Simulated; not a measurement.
# Cu2F4, PBEsol +U: a self-consistent calculation at fixed positions

Program: an electronic-structure code (development build), plane waves with its own PAW datasets. The cell is a known structure type with other elements put in, at an estimated volume. It was generated, and needn't be a real material.

## Input

Lengths are in Å, energies in eV and positions fractional. Keys for the starting density, mixing and convergence are left out.

```yaml
crystal:
  lattice:
    - [4.69109048, 0.0, 0.0]
    - [0.0, 4.69109048, 0.0]
    - [0.0, 0.0, 3.08369619]
  symmetry: { detect: false, time_reversal: true }
  atoms:
    - { symbol: Cu, position: [0.0, 0.0, 0.0], spin: 1.0 }
    - { symbol: Cu, position: [0.5, 0.5, 0.5], spin: 1.0 }
    - { symbol: F, position: [0.304, 0.304, 0.0] }
    - { symbol: F, position: [0.696, 0.696, 0.0] }
    - { symbol: F, position: [0.804, 0.196, 0.5] }
    - { symbol: F, position: [0.196, 0.804, 0.5] }
kpoints:
  mp_grid: { grid: [4, 4, 6], shift: [0.0, 0.0, 0.5] }
magnetization:
  spin_polarized: true
scf:
  occupations: { method: gaussian, width: 0.0797 }
hamiltonian:
  pseudopotentials: { kind: paw }
  xc: pbesol
  hubbard:
    projectors: all-electron-ortho-atomic
    sites: [{ species: Cu, l: d, u_eff: 4.69 }]
basis:
  ecutwfc: 420
```

## Result

- Free energy: -16375.1423 eV per cell, -2729.1904 eV per atom (its zero depends on the PAW datasets)
- Energy extrapolated to zero smearing: -16375.1423 eV per cell
- Valence electrons: 66
- k-points at the start of the run: 48
- Spin: collinear
- Total spin moment of the cell: about 0.0 μB

Electrons near each atom are the smooth valence density's integral over a sphere (radii in Å: Cu 1.40, F 0.96). The spheres may overlap, only waves up to 11 Å⁻¹ are summed, and the values aren't ionic charges. The spin moments are the program's own, from other spheres that don't overlap.

| Atom | Electrons | Spin moment, μB |
|---|---|---|
| Cu 1 | 18.76 | 0.78 |
| Cu 2 | 18.76 | -0.78 |
| F 3 | 6.71 | 0.03 |
| F 4 | 6.71 | 0.03 |
| F 5 | 6.71 | -0.03 |
| F 6 | 6.71 | -0.03 |

Long-wave Fourier components of the smooth valence density, as its integral over the cell times exp(-iG·r), in electrons:

| h k l | d, Å | Re | Im |
|---|---|---|---|
| 1 1 0 | 3.317 | 32.4 | 0.00 |
| 1 -1 0 | 3.317 | 32.4 | 0.00 |
| 0 1 1 | 2.577 | 20.1 | 0.00 |
| 0 1 -1 | 2.577 | 20.1 | 0.00 |
| 1 0 1 | 2.577 | 20.1 | 0.00 |
| 1 0 -1 | 2.577 | 20.1 | 0.00 |
| 0 2 0 | 2.345 | 11.0 | 0.00 |
| 2 0 0 | 2.345 | 11.0 | 0.00 |
| 1 1 1 | 2.259 | -15.8 | 0.00 |
| 1 1 -1 | 2.259 | -15.8 | 0.00 |
| 1 -1 1 | 2.259 | 15.8 | 0.00 |
| 1 -1 -1 | 2.259 | 15.8 | 0.00 |
| 1 2 0 | 2.098 | 10.0 | 0.00 |
| 1 -2 0 | 2.098 | -10.0 | 0.00 |

This state isn't known to be the ground state.
